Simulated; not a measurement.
# UO, a composed functional: a self-consistent calculation at fixed positions

Program: an electronic-structure code (development build), plane waves with its own PAW datasets. The cell is a known structure type with other elements put in, at an estimated volume. It was generated, and needn't be a real material.

## Input

Lengths are in Å, energies in eV and positions fractional. Keys for the starting density, mixing and convergence are left out.

```yaml
crystal:
  lattice:
    - [3.109051, 0.0, 0.0]
    - [0.0, 3.109051, 0.0]
    - [0.0, 0.0, 3.109051]
  atoms:
    - { symbol: U, position: [0.0, 0.0, 0.0] }
    - { symbol: O, position: [0.5, 0.5, 0.5] }
kpoints:
  mp_grid: { grid: [6, 6, 6], shift: [0.0, 0.0, 0.0] }
magnetization:
  spin_polarized: false
scf:
  occupations: { method: gaussian, width: 0.0212 }
  lower_state_search: "off"
hamiltonian:
  pseudopotentials: { kind: paw }
  xc:
    exchange: { pbe: { weight: 1.0, kappa: 0.966, mu: 0.227 } }
    correlation: pbesol
basis:
  ecutwfc: 420
```

## Result

- Free energy: -14700.5628 eV per cell, -7350.2814 eV per atom (its zero depends on the PAW datasets)
- Energy extrapolated to zero smearing: -14700.5614 eV per cell
- Valence electrons: 20
- k-points at the start of the run: 20
- Spin: not polarised

Electrons near each atom are the smooth valence density's integral over a sphere (radii in Å: U 1.40, O 0.95). The spheres may overlap, only waves up to 11 Å⁻¹ are summed, and the values aren't ionic charges.

| Atom | Electrons |
|---|---|
| U 1 | 11.19 |
| O 2 | 5.59 |

Long-wave Fourier components of the smooth valence density, as the integral over the cell of the density times exp(-iG·r), in electrons:

| h k l | d, Å | Re | Im |
|---|---|---|---|
| 0 0 1 | 3.109 | 1.37 | 0.00 |
| 0 1 0 | 3.109 | 1.37 | 0.00 |
| 1 0 0 | 3.109 | 1.37 | 0.00 |
| 0 1 1 | 2.198 | 6.13 | 0.00 |
| 0 1 -1 | 2.198 | 6.13 | 0.00 |
| 1 0 1 | 2.198 | 6.13 | 0.00 |
| 1 0 -1 | 2.198 | 6.13 | 0.00 |
| 1 1 0 | 2.198 | 6.13 | 0.00 |
| 1 -1 0 | 2.198 | 6.13 | 0.00 |
| 1 1 1 | 1.795 | -1.40 | 0.00 |
| 1 1 -1 | 1.795 | -1.40 | 0.00 |
| 1 -1 1 | 1.795 | -1.40 | 0.00 |
| 1 -1 -1 | 1.795 | -1.40 | 0.00 |
| 0 0 2 | 1.554 | 2.59 | 0.00 |

This state isn't known to be the ground state.
